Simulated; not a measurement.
# Cr2, a composed functional: a self-consistent calculation at fixed positions

Program: an electronic-structure code (development build), plane waves with its own PAW datasets. The cell is a known structure type with other elements put in, then strained and with its atoms displaced. It was generated, and needn't be a real material.

## Input

Lengths are in Å, energies in eV and positions fractional. Keys for the starting density, mixing and convergence are left out.

```yaml
crystal:
  lattice:
    - [2.611493, 0.001624, -0.004452]
    - [-1.30434, 2.267809, 0.000564]
    - [-0.00705, -0.003039, 4.136276]
  atoms:
    - { symbol: Cr, position: [0.291296, 0.624466, 0.241498], spin: 3.0 }
    - { symbol: Cr, position: [0.651761, 0.312415, 0.760264], spin: -3.0 }
kpoints:
  mp_grid: { grid: [8, 8, 4], shift: [0, 0, 0] }
magnetization:
  spin_polarized: true
scf:
  occupations: { method: gaussian, width: 0.1805 }
hamiltonian:
  pseudopotentials: { kind: paw }
  xc: { preset: r2scan0, exx: 0.196 }
basis:
  ecutwfc: 500
```

## Result

- Free energy: -6760.7601 eV per cell, -3380.3801 eV per atom (its zero depends on the PAW datasets)
- Energy extrapolated to zero smearing: -6760.7585 eV per cell
- Valence electrons: 28
- k-points at the start of the run: 132
- Spin: collinear
- Total spin moment of the cell: about 0.0 μB

Electrons near each atom are the smooth valence density's integral over a sphere (radii in Å: Cr 1.40). The spheres may overlap, only waves up to 11 Å⁻¹ are summed, and the values aren't ionic charges. The spin moments are the program's own, from other spheres that don't overlap.

| Atom | Electrons | Spin moment, μB |
|---|---|---|
| Cr 1 | 13.83 | 3.19 |
| Cr 2 | 13.83 | -3.19 |

Long-wave Fourier components of the smooth valence density, as its integral over the cell times exp(-iG·r), in electrons:

| h k l | d, Å | Re | Im |
|---|---|---|---|
| 0 0 1 | 4.136 | 1.33 | -0.01 |
| 0 1 0 | 2.269 | -8.29 | -1.67 |
| 1 0 0 | 2.265 | -6.34 | -1.15 |
| 1 -1 0 | 2.262 | -7.81 | 0.15 |
| 0 0 2 | 2.068 | -13.6 | 0.15 |
| 0 1 -1 | 1.990 | -11.1 | -2.30 |
| 1 0 -1 | 1.989 | 11.4 | 2.12 |
| 0 1 1 | 1.988 | 10.3 | 2.00 |
| 1 -1 -1 | 1.987 | -11.6 | 0.16 |
| 1 0 1 | 1.983 | -12.0 | -2.10 |
| 1 -1 1 | 1.983 | 10.8 | -0.27 |
| 1 0 -2 | 1.530 | 4.88 | 0.94 |
| 0 1 -2 | 1.530 | 4.21 | 0.89 |
| 1 -1 -2 | 1.528 | 3.89 | -0.03 |

This state isn't known to be the ground state.
